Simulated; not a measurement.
# I6Rb2Pt, a composed functional: a self-consistent calculation at fixed positions

Program: an electronic-structure code (development build), plane waves with its own PAW datasets. The cell is a crystal's, with a point defect. It was generated, and needn't be a real material.

## Input

Lengths are in Å, energies in eV and positions fractional. Keys for the starting density, mixing and convergence are left out.

```yaml
crystal:
  lattice:
    - [-0.021353, 5.831364, 5.703785]
    - [5.61804, -0.056065, 5.738497]
    - [5.543307, 5.791344, 0.018668]
  atoms:
    - { symbol: I, position: [0.234715, 0.251028, 0.24932] }
    - { symbol: Rb, position: [0.748471, 0.738962, 0.765878] }
    - { symbol: Rb, position: [0.230447, 0.25685, 0.752903] }
    - { symbol: I, position: [0.766748, 0.765967, 0.231804] }
    - { symbol: I, position: [0.75389, 0.23937, 0.23029] }
    - { symbol: I, position: [0.220064, 0.76776, 0.784325] }
    - { symbol: I, position: [0.264238, 0.743306, 0.219118] }
    - { symbol: I, position: [0.777655, 0.222751, 0.753275] }
    - { symbol: Pt, position: [0.978274, 0.99106, 0.009603] }
kpoints:
  mp_grid: { grid: [2, 2, 2], shift: [0, 0, 0] }
magnetization:
  spin_polarized: false
scf:
  occupations: { method: fermi_dirac }
hamiltonian:
  pseudopotentials: { kind: paw }
  xc: { preset: r2scan0, exx: 0.188 }
basis:
  ecutwfc: 500
```

## Result

The hybrid ran on the mesh above. Its free energy and density were then corrected to a 3×3×3 mesh, by adding the change that an r2SCAN run showed between the two meshes.

- Free energy: -64263.1500 eV per cell, -7140.3500 eV per atom (its zero depends on the PAW datasets)
- Valence electrons: 138
- k-points at the start of the run: 8
- Spin: not polarised

Electrons near each atom are the smooth valence density's integral over a sphere (radii in Å: I 1.40, Rb 1.40, Pt 1.40). The spheres may overlap, only waves up to 11 Å⁻¹ are summed, and the values aren't ionic charges.

| Atom | Electrons |
|---|---|
| I 1 | 15.02 |
| Rb 2 | 7.43 |
| Rb 3 | 7.46 |
| I 4 | 15.11 |
| I 5 | 15.11 |
| I 6 | 15.14 |
| I 7 | 15.04 |
| I 8 | 15.06 |
| Pt 9 | 17.11 |

Long-wave Fourier components of the smooth valence density, as the integral over the cell of the density times exp(-iG·r), in electrons:

| h k l | d, Å | Re | Im |
|---|---|---|---|
| 0 1 0 | 6.659 | 21.3 | 0.81 |
| 1 0 0 | 6.604 | 24.2 | 2.09 |
| 1 1 1 | 6.573 | 23.3 | 18.0 |
| 0 0 1 | 6.543 | 26.9 | -16.8 |
| 1 0 1 | 5.839 | 15.4 | 3.56 |
| 1 1 0 | 5.712 | 30.6 | 4.42 |
| 0 1 1 | 5.591 | 15.4 | 7.34 |
| 0 1 -1 | 4.088 | 13.7 | 5.24 |
| 2 1 1 | 4.077 | 13.1 | 11.4 |
| 1 -1 0 | 4.072 | 0.90 | 6.22 |
| 1 2 1 | 4.014 | 13.5 | 10.4 |
| 1 1 2 | 4.005 | 1.22 | -0.80 |
| 1 0 -1 | 3.977 | 13.6 | -2.11 |
| 1 -1 1 | 3.522 | 10.7 | -11.8 |

This state isn't known to be the ground state.
